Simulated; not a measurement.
# Cu2FeSnSe4, PBEsol +U: a self-consistent calculation at fixed positions

Program: an electronic-structure code (development build), plane waves with its own PAW datasets. The cell is a known structure type with other elements put in, then strained and with its atoms displaced. It was generated, and needn't be a real material.

## Input

Lengths are in Å, energies in eV and positions fractional. Keys for the starting density, mixing and convergence are left out.

```yaml
crystal:
  lattice:
    - [-0.129263, 5.771039, -0.121055]
    - [5.627714, -0.129263, 0.07221]
    - [2.678161, 2.940022, -5.398398]
  atoms:
    - { symbol: Cu, position: [0.713786, 0.254331, 0.478087], spin: 1, spin_axis: [0.39942, 0.43847, -0.80511] }
    - { symbol: Cu, position: [0.230523, 0.782458, 0.484838], spin: -1, spin_axis: [0.39942, 0.43847, -0.80511] }
    - { symbol: Fe, position: [0.00021, 0.997091, 0.014467], spin: 4, spin_axis: [0.39942, 0.43847, -0.80511] }
    - { symbol: Sn, position: [0.468945, 0.460261, 0.996679] }
    - { symbol: Se, position: [0.59995, 0.625622, 0.238021] }
    - { symbol: Se, position: [0.403269, 0.895122, 0.724312] }
    - { symbol: Se, position: [0.122387, 0.113986, 0.258521] }
    - { symbol: Se, position: [0.878625, 0.311976, 0.755142] }
kpoints:
  mp_grid: { grid: [4, 4, 4], shift: [0.0, 0.5, 0.5] }
magnetization:
  noncollinear: true
  spin_orbit: false
scf:
  occupations: { method: cold, width: 0.1918 }
hamiltonian:
  pseudopotentials: { kind: paw }
  xc: pbesol
  hubbard:
    projectors: all-electron-ortho-atomic
    sites:
      - { species: Cu, l: d, u_eff: 1.62 }
      - { species: Fe, l: d, u_eff: 4.14 }
basis:
  ecutwfc: 420
```

## Result

- Free energy: -45270.8613 eV per cell, -5658.8577 eV per atom (its zero depends on the PAW datasets)
- Energy extrapolated to zero smearing: -45270.8613 eV per cell
- Valence electrons: 132
- k-points at the start of the run: 64
- Spin: spinor wavefunctions
- Total spin moment of the cell: about (1.6, 1.8, -3.2) μB

Electrons near each atom are the smooth valence density's integral over a sphere (radii in Å: Cu 1.40, Fe 1.40, Sn 1.40, Se 1.40). The spheres may overlap, only waves up to 11 Å⁻¹ are summed, and the values aren't ionic charges. The spin moments are the program's own, under a smooth weight round each atom that overlaps its neighbours', so an atom can show some of a neighbour's spin and they needn't add up to the total.

| Atom | Electrons | Spin moment (x, y, z), μB |
|---|---|---|
| Cu 1 | 18.81 | 0.02, 0.02, -0.04 |
| Cu 2 | 18.62 | 0.02, 0.02, -0.04 |
| Fe 3 | 15.40 | 1.29, 1.42, -2.60 |
| Sn 4 | 12.58 | 0.01, 0.01, -0.02 |
| Se 5 | 15.18 | 0.02, 0.02, -0.04 |
| Se 6 | 15.29 | 0.02, 0.02, -0.04 |
| Se 7 | 15.57 | 0.03, 0.03, -0.05 |
| Se 8 | 15.14 | 0.03, 0.03, -0.06 |

Eigenvalues of the Hubbard occupation matrices (spin and orbital together):

- Cu 1 3d: 0.97 0.97 0.97 0.98 0.98 0.99 0.99 0.99 0.99 0.99
- Cu 2 3d: 0.97 0.98 0.98 0.98 0.98 0.99 0.99 0.99 0.99 0.99
- Fe 3 3d: 0.07 0.09 0.14 0.22 0.96 0.99 0.99 0.99 0.99 1.00

Long-wave Fourier components of the smooth valence density, as its integral over the cell times exp(-iG·r), in electrons:

| h k l | d, Å | Re | Im |
|---|---|---|---|
| 0 0 1 | 5.369 | -10.5 | -5.13 |
| 1 0 1 | 5.170 | 2.91 | -0.14 |
| 0 1 0 | 5.032 | 12.4 | -6.37 |
| 1 0 0 | 4.990 | -1.36 | -2.27 |
| 0 1 1 | 4.931 | 1.37 | 0.32 |
| 1 -1 0 | 4.117 | -7.33 | -2.90 |
| 1 1 1 | 3.938 | -10.3 | -2.98 |
| 1 -1 1 | 3.346 | 46.4 | -34.5 |
| 1 -1 -1 | 3.193 | 55.3 | 49.5 |
| 1 1 2 | 3.193 | 40.4 | 54.8 |
| 1 1 0 | 3.158 | 52.1 | -37.9 |
| 1 0 2 | 3.100 | 1.51 | 0.06 |
| 0 1 -1 | 3.054 | -5.17 | -4.46 |
| 0 1 2 | 2.986 | 7.20 | -1.49 |

This state isn't known to be the ground state.
